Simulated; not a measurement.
# Cs2PdCl4, PBE: a self-consistent calculation at fixed positions

Program: an electronic-structure code (development build), plane waves with its own PAW datasets. The cell matches entry 1532216 of the Crystallography Open Database, at 1.042 times its volume per atom.

## Input

Lengths are in Å, energies in eV and positions fractional. Keys for the starting density, mixing and convergence are left out.

```yaml
crystal:
  lattice:
    - [7.516965, 0.0, 0.0]
    - [0.0, 7.516965, 0.0]
    - [0.0, 0.0, 4.743033]
  atoms:
    - { symbol: Cs, position: [0.0, 0.5, 0.5] }
    - { symbol: Cs, position: [0.5, 0.0, 0.5] }
    - { symbol: Pd, position: [0.0, 0.0, 0.0] }
    - { symbol: Cl, position: [0.221, 0.221, 0.0] }
    - { symbol: Cl, position: [0.779, 0.221, 0.0] }
    - { symbol: Cl, position: [0.779, 0.779, 0.0] }
    - { symbol: Cl, position: [0.221, 0.779, 0.0] }
kpoints:
  mp_grid: { grid: [3, 3, 4], shift: [0.5, 0.5, 0.0] }
magnetization:
  spin_polarized: false
scf:
  occupations: { method: fermi_dirac }
  lower_state_search: "off"
hamiltonian:
  pseudopotentials: { kind: paw }
  xc: pbe
basis:
  ecutwfc: 420
```

## Result

- Free energy: -22642.3714 eV per cell, -3234.6245 eV per atom (its zero depends on the PAW datasets)
- Energy extrapolated to zero smearing: -22642.3711 eV per cell
- Valence electrons: 64
- k-points at the start of the run: 9
- Spin: not polarised

Electrons near each atom are the smooth valence density's integral over a sphere (radii in Å: Cs 1.40, Pd 1.40, Cl 1.28). The spheres may overlap, only waves up to 11 Å⁻¹ are summed, and the values aren't ionic charges.

| Atom | Electrons |
|---|---|
| Cs 1 | 6.69 |
| Cs 2 | 6.69 |
| Pd 3 | 17.29 |
| Cl 4 | 6.22 |
| Cl 5 | 6.22 |
| Cl 6 | 6.22 |
| Cl 7 | 6.22 |

Long-wave Fourier components of the smooth valence density, as its integral over the cell times exp(-iG·r), in electrons:

| h k l | d, Å | Re | Im |
|---|---|---|---|
| 0 1 0 | 7.517 | 21.3 | 0.00 |
| 1 0 0 | 7.517 | 21.3 | 0.00 |
| 1 1 0 | 5.315 | 3.95 | 0.00 |
| 1 -1 0 | 5.315 | 3.95 | 0.00 |
| 0 0 1 | 4.743 | 25.4 | 0.00 |
| 0 1 1 | 4.011 | 17.3 | 0.00 |
| 0 1 -1 | 4.011 | 17.3 | 0.00 |
| 1 0 1 | 4.011 | 17.3 | 0.00 |
| 1 0 -1 | 4.011 | 17.3 | 0.00 |
| 0 2 0 | 3.759 | 4.99 | 0.00 |
| 2 0 0 | 3.759 | 4.99 | 0.00 |
| 1 1 1 | 3.539 | 21.4 | 0.00 |
| 1 1 -1 | 3.539 | 21.4 | 0.00 |
| 1 -1 1 | 3.539 | 21.4 | 0.00 |

This state isn't known to be the ground state.
